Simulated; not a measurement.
# SrSnHGa, PBEsol: a self-consistent calculation at fixed positions

Program: an electronic-structure code (development build), plane waves with its own PAW datasets. The cell matches entry 4124022 of the Crystallography Open Database, at 0.993 times its volume per atom.

## Input

Lengths are in Å, energies in eV and positions fractional. Keys for the starting density, mixing and convergence are left out.

```yaml
crystal:
  lattice:
    - [4.47262, 0.0, 0.0]
    - [-2.23631, 3.873407, 0.0]
    - [0.0, 0.0, 5.179295]
  atoms:
    - { symbol: Sr, position: [0.0, 0.0, 0.0] }
    - { symbol: Sn, position: [0.3333, 0.6667, 0.4521] }
    - { symbol: H, position: [0.6667, 0.3333, 0.9366] }
    - { symbol: Ga, position: [0.6667, 0.3333, 0.6006] }
kpoints:
  mp_grid: { grid: [5, 5, 4], shift: [0.0, 0.0, 0.5] }
magnetization:
  spin_polarized: false
scf:
  occupations: { method: cold, width: 0.0566 }
  lower_state_search: "off"
hamiltonian:
  pseudopotentials: { kind: paw }
  xc: pbesol
basis:
  ecutwfc: 420
```

## Result

- Free energy: -13202.7514 eV per cell, -3300.6879 eV per atom (its zero depends on the PAW datasets)
- Energy extrapolated to zero smearing: -13202.7514 eV per cell
- Valence electrons: 38
- k-points at the start of the run: 30
- Spin: not polarised

Electrons near each atom are the smooth valence density's integral over a sphere (radii in Å: Sr 1.40, Sn 1.40, H 0.66, Ga 1.40). The spheres may overlap, only waves up to 11 Å⁻¹ are summed, and the values aren't ionic charges.

| Atom | Electrons |
|---|---|
| Sr 1 | 8.00 |
| Sn 2 | 12.37 |
| H 3 | 0.64 |
| Ga 4 | 12.14 |

Long-wave Fourier components of the smooth valence density, as its integral over the cell times exp(-iG·r), in electrons:

| h k l | d, Å | Re | Im |
|---|---|---|---|
| 0 0 1 | 5.179 | -11.9 | 3.62 |
| 1 0 0 | 3.873 | -4.60 | 0.99 |
| 0 1 0 | 3.873 | -4.60 | -0.99 |
| 1 -1 0 | 3.873 | -4.61 | -0.99 |
| 0 1 1 | 3.102 | 19.3 | -2.64 |
| 0 1 -1 | 3.102 | 5.02 | 0.55 |
| 1 0 1 | 3.102 | 5.02 | -0.55 |
| 1 0 -1 | 3.102 | 19.3 | 2.64 |
| 1 -1 1 | 3.102 | 19.3 | -2.64 |
| 1 -1 -1 | 3.102 | 5.03 | 0.55 |
| 0 0 2 | 2.590 | 12.6 | -3.53 |
| 1 1 0 | 2.236 | 16.9 | 0.00 |
| 1 -2 0 | 2.236 | 16.9 | 0.00 |
| 2 -1 0 | 2.236 | 16.9 | 0.00 |

This state isn't known to be the ground state.
